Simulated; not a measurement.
# Si2P2Ta2, r2SCAN: a self-consistent calculation at fixed positions

Program: an electronic-structure code (development build), plane waves with its own PAW datasets. The cell is a known structure type with other elements put in, then strained and with its atoms displaced. It was generated, and needn't be a real material.

## Input

Lengths are in Å, energies in eV and positions fractional. Keys for the starting density, mixing and convergence are left out.

```yaml
crystal:
  lattice:
    - [3.416041, -0.000764, -0.000753]
    - [-0.000764, 3.415219, -0.001174]
    - [-0.001691, -0.002635, 7.668308]
  atoms:
    - { symbol: Si, position: [0.051506, 0.031878, 0.994927] }
    - { symbol: Si, position: [0.577674, 0.481297, 0.020737] }
    - { symbol: P, position: [0.50162, 0.0012, 0.611843] }
    - { symbol: P, position: [0.012599, 0.484832, 0.382886] }
    - { symbol: Ta, position: [0.490376, 0.992027, 0.257437] }
    - { symbol: Ta, position: [0.997159, 0.47862, 0.752776] }
kpoints:
  mp_grid: { grid: [5, 5, 3], shift: [0.5, 0.5, 0.5] }
magnetization:
  spin_polarized: false
scf:
  occupations: { method: fermi_dirac, width: 0.0242 }
  lower_state_search: "off"
hamiltonian:
  pseudopotentials: { kind: paw }
  xc: r2scan
basis:
  ecutwfc: 500
```

## Result

- Free energy: -22688.0731 eV per cell, -3781.3455 eV per atom (its zero depends on the PAW datasets)
- Energy extrapolated to zero smearing: -22688.0731 eV per cell
- Valence electrons: 44
- k-points at the start of the run: 38
- Spin: not polarised

Electrons near each atom are the smooth valence density's integral over a sphere (radii in Å: Si 1.40, P 1.39, Ta 1.40). The spheres may overlap, only waves up to 11 Å⁻¹ are summed, and the values aren't ionic charges.

| Atom | Electrons |
|---|---|
| Si 1 | 4.15 |
| Si 2 | 4.14 |
| P 3 | 4.69 |
| P 4 | 4.73 |
| Ta 5 | 11.53 |
| Ta 6 | 11.43 |

Long-wave Fourier components of the smooth valence density, as its integral over the cell times exp(-iG·r), in electrons:

| h k l | d, Å | Re | Im |
|---|---|---|---|
| 0 0 1 | 7.668 | -0.18 | -0.41 |
| 0 0 2 | 3.834 | -12.4 | 0.74 |
| 1 0 0 | 3.416 | 0.08 | -0.25 |
| 0 1 0 | 3.415 | 0.08 | -1.41 |
| 1 0 -1 | 3.121 | 1.18 | -11.1 |
| 0 1 -1 | 3.121 | -1.66 | 10.7 |
| 1 0 1 | 3.120 | -0.01 | 11.8 |
| 0 1 1 | 3.119 | 0.66 | -11.3 |
| 0 0 3 | 2.556 | 2.83 | -0.14 |
| 1 0 -2 | 2.551 | -0.19 | -1.95 |
| 0 1 -2 | 2.551 | -0.07 | 2.11 |
| 1 0 2 | 2.550 | 0.16 | 2.61 |
| 0 1 2 | 2.549 | 0.15 | -1.64 |
| 1 -1 0 | 2.416 | -10.7 | 0.36 |

This state isn't known to be the ground state.
